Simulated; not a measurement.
# Cu4S8Yb4, PBE +U: a self-consistent calculation at fixed positions

Program: an electronic-structure code (development build), plane waves with its own PAW datasets. The cell is strained, with displaced atoms. It was generated, and needn't be a real material.

## Input

Lengths are in Å, energies in eV and positions fractional. Keys for the starting density, mixing and convergence are left out.

```yaml
crystal:
  lattice:
    - [12.938188, 0.213161, -0.179302]
    - [0.063352, 3.889998, -0.083429]
    - [-0.084834, -0.132816, 6.157577]
  atoms:
    - { symbol: Cu, position: [0.434456, 0.284417, 0.438294] }
    - { symbol: Cu, position: [0.043974, 0.723802, 0.836458] }
    - { symbol: Cu, position: [0.945581, 0.280457, 0.062978] }
    - { symbol: Cu, position: [0.564113, 0.665334, 0.569493] }
    - { symbol: S, position: [0.312454, 0.189719, 0.248857] }
    - { symbol: S, position: [0.214157, 0.67801, 0.772208] }
    - { symbol: S, position: [0.786544, 0.292923, 0.263708] }
    - { symbol: S, position: [0.714786, 0.732106, 0.807917] }
    - { symbol: Yb, position: [0.14508, 0.256186, 0.570954] }
    - { symbol: Yb, position: [0.375788, 0.72782, 0.001922] }
    - { symbol: Yb, position: [0.626626, 0.211872, 0.004593] }
    - { symbol: Yb, position: [0.854837, 0.792296, 0.530891] }
    - { symbol: S, position: [0.472899, 0.243844, 0.733904] }
    - { symbol: S, position: [0.033589, 0.719776, 0.249757] }
    - { symbol: S, position: [0.956506, 0.333629, 0.672197] }
    - { symbol: S, position: [0.539928, 0.770022, 0.239576] }
kpoints:
  mp_grid: { grid: [2, 5, 3], shift: [0.5, 0.0, 0.0] }
magnetization:
  spin_polarized: false
scf:
  occupations: { method: gaussian, width: 0.0277 }
hamiltonian:
  pseudopotentials: { kind: paw }
  xc: pbe
  hubbard:
    projectors: all-electron-ortho-atomic
    sites:
      - { species: Cu, l: d, u_eff: 4.81 }
      - { species: Yb, l: f, u_eff: 4.33 }
basis:
  ecutwfc: 420
```

## Result

- Free energy: -88904.7254 eV per cell, -5556.5453 eV per atom (its zero depends on the PAW datasets)
- Energy extrapolated to zero smearing: -88904.7218 eV per cell
- Valence electrons: 220
- k-points at the start of the run: 15
- Spin: not polarised

Electrons near each atom are the smooth valence density's integral over a sphere (radii in Å: Cu 1.40, S 1.32, Yb 1.40). The spheres may overlap, only waves up to 11 Å⁻¹ are summed, and the values aren't ionic charges.

| Atom | Electrons |
|---|---|
| Cu 1 | 19.55 |
| Cu 2 | 18.87 |
| Cu 3 | 18.46 |
| Cu 4 | 18.84 |
| S 5 | 5.68 |
| S 6 | 5.71 |
| S 7 | 5.36 |
| S 8 | 5.47 |
| Yb 9 | 22.40 |
| Yb 10 | 22.32 |
| Yb 11 | 22.35 |
| Yb 12 | 22.34 |
| S 13 | 5.90 |
| S 14 | 5.24 |
| S 15 | 5.72 |
| S 16 | 5.58 |

Eigenvalues of the Hubbard occupation matrices (for one spin):

- Cu 1 3d: 0.94 0.95 0.98 0.99 0.99
- Cu 2 3d: 0.97 0.98 0.98 0.98 0.99
- Cu 3 3d: 0.96 0.98 0.98 0.99 0.99
- Cu 4 3d: 0.96 0.97 0.98 0.99 0.99
- Yb 9 4f: 0.94 0.97 0.98 0.99 0.99 1.00 1.00
- Yb 10 4f: 0.94 0.95 0.97 0.99 1.00 1.00 1.00
- Yb 11 4f: 0.93 0.95 0.96 0.99 0.99 1.00 1.00
- Yb 12 4f: 0.93 0.95 0.97 0.99 1.00 1.00 1.00

Long-wave Fourier components of the smooth valence density, as its integral over the cell times exp(-iG·r), in electrons:

| h k l | d, Å | Re | Im |
|---|---|---|---|
| 1 0 0 | 12.930 | -4.00 | 2.37 |
| 2 0 0 | 6.465 | 42.9 | 3.35 |
| 0 0 1 | 6.152 | -4.82 | 20.6 |
| 1 0 -1 | 5.613 | -8.50 | -13.8 |
| 1 0 1 | 5.498 | 2.28 | 18.2 |
| 2 0 -1 | 4.517 | -23.0 | -2.82 |
| 2 0 1 | 4.398 | 30.7 | 4.62 |
| 3 0 0 | 4.310 | 1.07 | 0.89 |
| 0 1 0 | 3.886 | -14.9 | -1.57 |
| 1 1 0 | 3.755 | -2.58 | 8.12 |
| 1 -1 0 | 3.689 | 7.45 | 3.88 |
| 3 0 -1 | 3.575 | 75.8 | 12.2 |
| 3 0 1 | 3.486 | 81.9 | -3.13 |
| 2 1 0 | 3.378 | -31.7 | 2.13 |

This state isn't known to be the ground state.
